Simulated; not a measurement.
# IrCs2F6, r2SCAN: a self-consistent calculation at fixed positions

Program: an electronic-structure code (development build), plane waves with its own PAW datasets. The cell is strained, with displaced atoms. It was generated, and needn't be a real material.

## Input

Lengths are in Å, energies in eV and positions fractional. Keys for the starting density, mixing and convergence are left out.

```yaml
crystal:
  lattice:
    - [6.47934, 0.145051, -0.229364]
    - [-3.114052, 5.36963, 0.094748]
    - [-0.184032, -0.018469, 5.18567]
  atoms:
    - { symbol: Ir, position: [0.005832, 0.009275, 0.517297] }
    - { symbol: Cs, position: [0.651129, 0.317124, 0.218247] }
    - { symbol: Cs, position: [0.305197, 0.63178, 0.735422] }
    - { symbol: F, position: [0.140616, 0.298691, 0.283688] }
    - { symbol: F, position: [0.680617, 0.844499, 0.304308] }
    - { symbol: F, position: [0.139721, 0.841056, 0.25896] }
    - { symbol: F, position: [0.298514, 0.142852, 0.714752] }
    - { symbol: F, position: [0.853432, 0.70316, 0.683855] }
    - { symbol: F, position: [0.872368, 0.153292, 0.717991] }
kpoints:
  mp_grid: { grid: [3, 4, 4], shift: [0.5, 0.0, 0.5] }
magnetization:
  spin_polarized: false
scf:
  occupations: { method: fermi_dirac }
  lower_state_search: "off"
hamiltonian:
  pseudopotentials: { kind: paw }
  xc: r2scan
basis:
  ecutwfc: 500
```

## Result

- Free energy: -28182.6737 eV per cell, -3131.4082 eV per atom (its zero depends on the PAW datasets)
- Energy extrapolated to zero smearing: -28182.5440 eV per cell
- Valence electrons: 77
- k-points at the start of the run: 24
- Spin: not polarised

Electrons near each atom are the smooth valence density's integral over a sphere (radii in Å: Ir 1.40, Cs 1.40, F 0.96). The spheres may overlap, only waves up to 11 Å⁻¹ are summed, and the values aren't ionic charges.

| Atom | Electrons |
|---|---|
| Ir 1 | 16.34 |
| Cs 2 | 6.68 |
| Cs 3 | 6.69 |
| F 4 | 6.71 |
| F 5 | 6.68 |
| F 6 | 6.66 |
| F 7 | 6.75 |
| F 8 | 6.75 |
| F 9 | 6.75 |

Long-wave Fourier components of the smooth valence density, as the integral over the cell of the density times exp(-iG·r), in electrons:

| h k l | d, Å | Re | Im |
|---|---|---|---|
| 1 0 0 | 5.669 | 20.5 | -1.86 |
| 1 -1 0 | 5.449 | 19.2 | 1.00 |
| 0 1 0 | 5.438 | 18.4 | -1.32 |
| 0 0 1 | 5.176 | -22.2 | 1.08 |
| 1 0 -1 | 3.951 | -15.1 | -3.43 |
| 1 -1 -1 | 3.864 | -15.4 | -4.47 |
| 0 1 -1 | 3.758 | -14.6 | -2.27 |
| 0 1 1 | 3.740 | -11.8 | -0.66 |
| 1 0 1 | 3.705 | -13.3 | 2.04 |
| 1 -1 1 | 3.650 | -14.7 | 0.51 |
| 2 -1 0 | 3.231 | 7.28 | 1.03 |
| 1 1 0 | 3.224 | 6.51 | -0.51 |
| 1 -2 0 | 3.103 | 6.17 | -0.06 |
| 2 0 0 | 2.834 | -5.11 | -2.56 |

This state isn't known to be the ground state.
